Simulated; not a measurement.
# GeNbIr, a composed functional: a self-consistent calculation at fixed positions

Program: an electronic-structure code (development build), plane waves with its own PAW datasets. The cell is a known structure type with other elements put in, at an estimated volume. It was generated, and needn't be a real material.

## Input

Lengths are in Å, energies in eV and positions fractional. Keys for the starting density, mixing and convergence are left out.

```yaml
crystal:
  lattice:
    - [0.0, 2.93389303, 2.93389303]
    - [2.93389303, 0.0, 2.93389303]
    - [2.93389303, 2.93389303, 0.0]
  atoms:
    - { symbol: Ge, position: [0.25, 0.25, 0.25] }
    - { symbol: Nb, position: [0.0, 0.0, 0.0] }
    - { symbol: Ir, position: [0.5, 0.5, 0.5] }
kpoints:
  mp_grid: { grid: [5, 5, 5], shift: [0.0, 0.0, 0.0] }
magnetization:
  spin_polarized: false
scf:
  occupations: { method: methfessel_paxton, width: 0.012 }
  lower_state_search: "off"
hamiltonian:
  pseudopotentials: { kind: paw }
  xc: { exchange: slater, correlation: pbe }
basis:
  ecutwfc: 420
```

## Result

- Free energy: -20151.0022 eV per cell, -6717.0007 eV per atom (its zero depends on the PAW datasets)
- Energy extrapolated to zero smearing: -20151.0021 eV per cell
- Valence electrons: 44
- k-points at the start of the run: 10
- Spin: not polarised

Electrons near each atom are the smooth valence density's integral over a sphere (radii in Å: Ge 1.40, Nb 1.40, Ir 1.40). The spheres may overlap, only waves up to 11 Å⁻¹ are summed, and the values aren't ionic charges.

| Atom | Electrons |
|---|---|
| Ge 1 | 13.78 |
| Nb 2 | 11.50 |
| Ir 3 | 16.17 |

Long-wave Fourier components of the smooth valence density, as the integral over the cell of the density times exp(-iG·r), in electrons:

| h k l | d, Å | Re | Im |
|---|---|---|---|
| 0 0 1 | 3.388 | -3.46 | -10.3 |
| 0 1 0 | 3.388 | -3.46 | -10.3 |
| 1 0 0 | 3.388 | -3.46 | -10.3 |
| 1 1 1 | 3.388 | -3.46 | 10.3 |
| 0 1 1 | 2.934 | 6.64 | 0.00 |
| 1 0 1 | 2.934 | 6.64 | 0.00 |
| 1 1 0 | 2.934 | 6.64 | 0.00 |
| 0 1 -1 | 2.075 | 17.5 | 0.00 |
| 1 0 -1 | 2.075 | 17.5 | 0.00 |
| 1 1 2 | 2.075 | 17.5 | 0.00 |
| 1 2 1 | 2.075 | 17.5 | 0.00 |
| 1 -1 0 | 2.075 | 17.5 | 0.00 |
| 2 1 1 | 2.075 | 17.5 | 0.00 |
| 0 1 2 | 1.769 | -1.52 | 6.48 |

This state isn't known to be the ground state.
